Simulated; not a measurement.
# Co5Tb, PBE: a self-consistent calculation at fixed positions

Program: an electronic-structure code (development build), plane waves with its own PAW datasets. The cell is a slab in vacuum. It was generated, and needn't be a real material.

## Input

Lengths are in Å, energies in eV and positions fractional. Keys for the starting density, mixing and convergence are left out.

```yaml
crystal:
  lattice:
    - [8.68052, 0.0, 0.0]
    - [-0.121827, -4.025094, 0.0]
    - [0.0, 0.0, 15.314391]
  atoms:
    - { symbol: Co, position: [0.44611, 0.989379, 0.04283] }
    - { symbol: Co, position: [0.795269, 0.965857, 0.030302] }
    - { symbol: Co, position: [0.373202, 0.497244, 0.135271] }
    - { symbol: Co, position: [0.635049, 0.492222, 0.031735] }
    - { symbol: Co, position: [0.84723, 0.460494, 0.11769] }
    - { symbol: Tb, position: [0.131015, 0.989781, 0.038305] }
kpoints:
  mp_grid: { grid: [2, 5, 1], shift: [0.0, 0.5, 0.0] }
magnetization:
  spin_polarized: false
scf:
  occupations: { method: fermi_dirac }
  lower_state_search: "off"
hamiltonian:
  pseudopotentials: { kind: paw }
  xc: pbe
basis:
  ecutwfc: 420
```

## Result

- Free energy: -35558.0888 eV per cell, -5926.3481 eV per atom (its zero depends on the PAW datasets)
- Energy extrapolated to zero smearing: -35557.2803 eV per cell
- Valence electrons: 104
- k-points at the start of the run: 6
- Spin: not polarised

Electrons near each atom are the smooth valence density's integral over a sphere (radii in Å: Co 1.39, Tb 1.40). The spheres may overlap, only waves up to 11 Å⁻¹ are summed, and the values aren't ionic charges.

| Atom | Electrons |
|---|---|
| Co 1 | 16.28 |
| Co 2 | 16.37 |
| Co 3 | 16.08 |
| Co 4 | 16.42 |
| Co 5 | 16.25 |
| Tb 6 | 16.79 |

Long-wave Fourier components of the smooth valence density, as its integral over the cell times exp(-iG·r), in electrons:

| h k l | d, Å | Re | Im |
|---|---|---|---|
| 0 0 1 | 15.314 | 90.5 | -39.3 |
| 1 0 0 | 8.677 | -11.8 | 11.4 |
| 0 0 2 | 7.657 | 58.4 | -60.7 |
| 1 0 1 | 7.549 | -8.93 | 16.6 |
| 1 0 -1 | 7.549 | -11.1 | 7.17 |
| 1 0 2 | 5.741 | -2.58 | 18.9 |
| 1 0 -2 | 5.741 | -9.54 | 5.62 |
| 0 0 3 | 5.105 | 25.7 | -58.9 |
| 1 0 3 | 4.400 | 3.65 | 16.4 |
| 1 0 -3 | 4.400 | -9.78 | 5.31 |
| 2 0 0 | 4.338 | -9.18 | 16.4 |
| 2 0 1 | 4.174 | 9.54 | 11.8 |
| 2 0 -1 | 4.174 | -25.1 | 4.78 |
| 0 1 0 | 4.025 | -0.07 | 0.47 |

This state isn't known to be the ground state.
